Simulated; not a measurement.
# Cd3VF4, PBE: a self-consistent calculation at fixed positions

Program: an electronic-structure code (development build), plane waves with its own PAW datasets. The cell is a known structure type with other elements put in, then strained and with its atoms displaced. It was generated, and needn't be a real material.

## Input

Lengths are in Å, energies in eV and positions fractional. Keys for the starting density, mixing and convergence are left out.

```yaml
crystal:
  lattice:
    - [0.005592, 5.415591, 0.043622]
    - [5.361123, 0.005592, 0.035573]
    - [2.648612, 2.667985, -5.21904]
  atoms:
    - { symbol: Cd, position: [0.497694, 0.496355, 0.005803] }
    - { symbol: V, position: [0.003834, 0.001173, 0.99482] }
    - { symbol: Cd, position: [0.255268, 0.741575, 0.499973] }
    - { symbol: Cd, position: [0.746633, 0.255178, 0.501245] }
    - { symbol: F, position: [0.093077, 0.700519, 0.19722] }
    - { symbol: F, position: [0.302427, 0.288827, 0.795375] }
    - { symbol: F, position: [0.699801, 0.100435, 0.196598] }
    - { symbol: F, position: [0.904986, 0.904988, 0.785633] }
kpoints:
  mp_grid: { grid: [4, 4, 4], shift: [0.0, 0.5, 0.5] }
magnetization:
  spin_polarized: false
scf:
  occupations: { method: fermi_dirac }
  lower_state_search: "off"
hamiltonian:
  pseudopotentials: { kind: paw }
  xc: pbe
basis:
  ecutwfc: 420
```

## Result

- Free energy: -30907.6776 eV per cell, -3863.4597 eV per atom (its zero depends on the PAW datasets)
- Energy extrapolated to zero smearing: -30907.5393 eV per cell
- Valence electrons: 101
- k-points at the start of the run: 32
- Spin: not polarised

Electrons near each atom are the smooth valence density's integral over a sphere (radii in Å: Cd 1.40, V 1.40, F 0.96). The spheres may overlap, only waves up to 11 Å⁻¹ are summed, and the values aren't ionic charges.

| Atom | Electrons |
|---|---|
| Cd 1 | 18.58 |
| V 2 | 13.15 |
| Cd 3 | 18.59 |
| Cd 4 | 18.59 |
| F 5 | 6.72 |
| F 6 | 6.72 |
| F 7 | 6.71 |
| F 8 | 6.70 |

Long-wave Fourier components of the smooth valence density, as its integral over the cell times exp(-iG·r), in electrons:

| h k l | d, Å | Re | Im |
|---|---|---|---|
| 0 0 1 | 5.258 | 0.94 | 0.14 |
| 1 0 0 | 4.846 | -0.78 | -0.39 |
| 0 1 0 | 4.802 | -0.91 | -0.75 |
| 1 0 1 | 4.783 | 0.74 | 0.42 |
| 0 1 1 | 4.751 | 1.59 | 0.94 |
| 1 1 1 | 3.813 | -3.37 | -0.03 |
| 1 -1 0 | 3.806 | -3.37 | -0.53 |
| 1 1 0 | 3.118 | 50.5 | 19.1 |
| 1 -1 -1 | 3.086 | 49.1 | -19.5 |
| 1 -1 1 | 3.080 | 49.6 | 17.7 |
| 1 1 2 | 3.057 | 51.5 | -19.3 |
| 1 0 -1 | 2.964 | -6.84 | -1.20 |
| 0 1 -1 | 2.952 | -6.43 | -1.83 |
| 1 0 2 | 2.921 | -7.53 | 0.25 |

This state isn't known to be the ground state.
